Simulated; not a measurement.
# K2SeF6, PBE: a self-consistent calculation at fixed positions

Program: an electronic-structure code (development build), plane waves with its own PAW datasets. The cell is a known structure type with other elements put in, at an estimated volume. It was generated, and needn't be a real material.

## Input

Lengths are in Å, energies in eV and positions fractional. Keys for the starting density, mixing and convergence are left out.

```yaml
crystal:
  lattice:
    - [2.916786, 5.052019, 0.0]
    - [-2.916786, 5.052019, 0.0]
    - [0.0, 0.0, 4.743324]
  atoms:
    - { symbol: K, position: [0.33333, 0.33334, 0.69254] }
    - { symbol: K, position: [0.66667, 0.66666, 0.30746] }
    - { symbol: Se, position: [0.0, 0.0, 0.0] }
    - { symbol: F, position: [0.15549, 0.1555, 0.22237] }
    - { symbol: F, position: [0.68901, 0.15549, 0.22237] }
    - { symbol: F, position: [0.1555, 0.68901, 0.22237] }
    - { symbol: F, position: [0.31099, 0.8445, 0.77763] }
    - { symbol: F, position: [0.8445, 0.84451, 0.77763] }
    - { symbol: F, position: [0.84451, 0.31099, 0.77763] }
kpoints:
  mp_grid: { grid: [4, 4, 4], shift: [0.0, 0.0, 0.0] }
magnetization:
  spin_polarized: false
scf:
  occupations: { method: cold, width: 0.0111 }
  lower_state_search: "off"
hamiltonian:
  pseudopotentials: { kind: paw }
  xc: pbe
basis:
  ecutwfc: 420
```

## Result

- Free energy: -13398.1870 eV per cell, -1488.6874 eV per atom (its zero depends on the PAW datasets)
- Energy extrapolated to zero smearing: -13398.1870 eV per cell
- Valence electrons: 76
- k-points at the start of the run: 13
- Spin: not polarised

Electrons near each atom are the smooth valence density's integral over a sphere (radii in Å: K 1.40, Se 1.40, F 0.96). The spheres may overlap, only waves up to 11 Å⁻¹ are summed, and the values aren't ionic charges.

| Atom | Electrons |
|---|---|
| K 1 | 7.81 |
| K 2 | 7.81 |
| Se 3 | 16.07 |
| F 4 | 6.72 |
| F 5 | 6.72 |
| F 6 | 6.72 |
| F 7 | 6.72 |
| F 8 | 6.72 |
| F 9 | 6.72 |

Long-wave Fourier components of the smooth valence density, as its integral over the cell times exp(-iG·r), in electrons:

| h k l | d, Å | Re | Im |
|---|---|---|---|
| 0 1 0 | 5.052 | 16.0 | 0.00 |
| 1 0 0 | 5.052 | 16.0 | 0.00 |
| 1 1 0 | 5.052 | 16.0 | 0.00 |
| 0 0 1 | 4.743 | 14.8 | 0.00 |
| 0 1 1 | 3.458 | 15.6 | 0.00 |
| 0 1 -1 | 3.458 | 14.1 | 0.00 |
| 1 0 1 | 3.458 | 15.6 | 0.00 |
| 1 0 -1 | 3.458 | 14.1 | 0.00 |
| 1 1 1 | 3.458 | 14.1 | 0.00 |
| 1 1 -1 | 3.458 | 15.6 | 0.00 |
| 1 2 0 | 2.917 | 9.87 | 0.00 |
| 1 -1 0 | 2.917 | 9.87 | 0.00 |
| 2 1 0 | 2.917 | 9.87 | 0.00 |
| 0 2 0 | 2.526 | -9.25 | 0.00 |

This state isn't known to be the ground state.
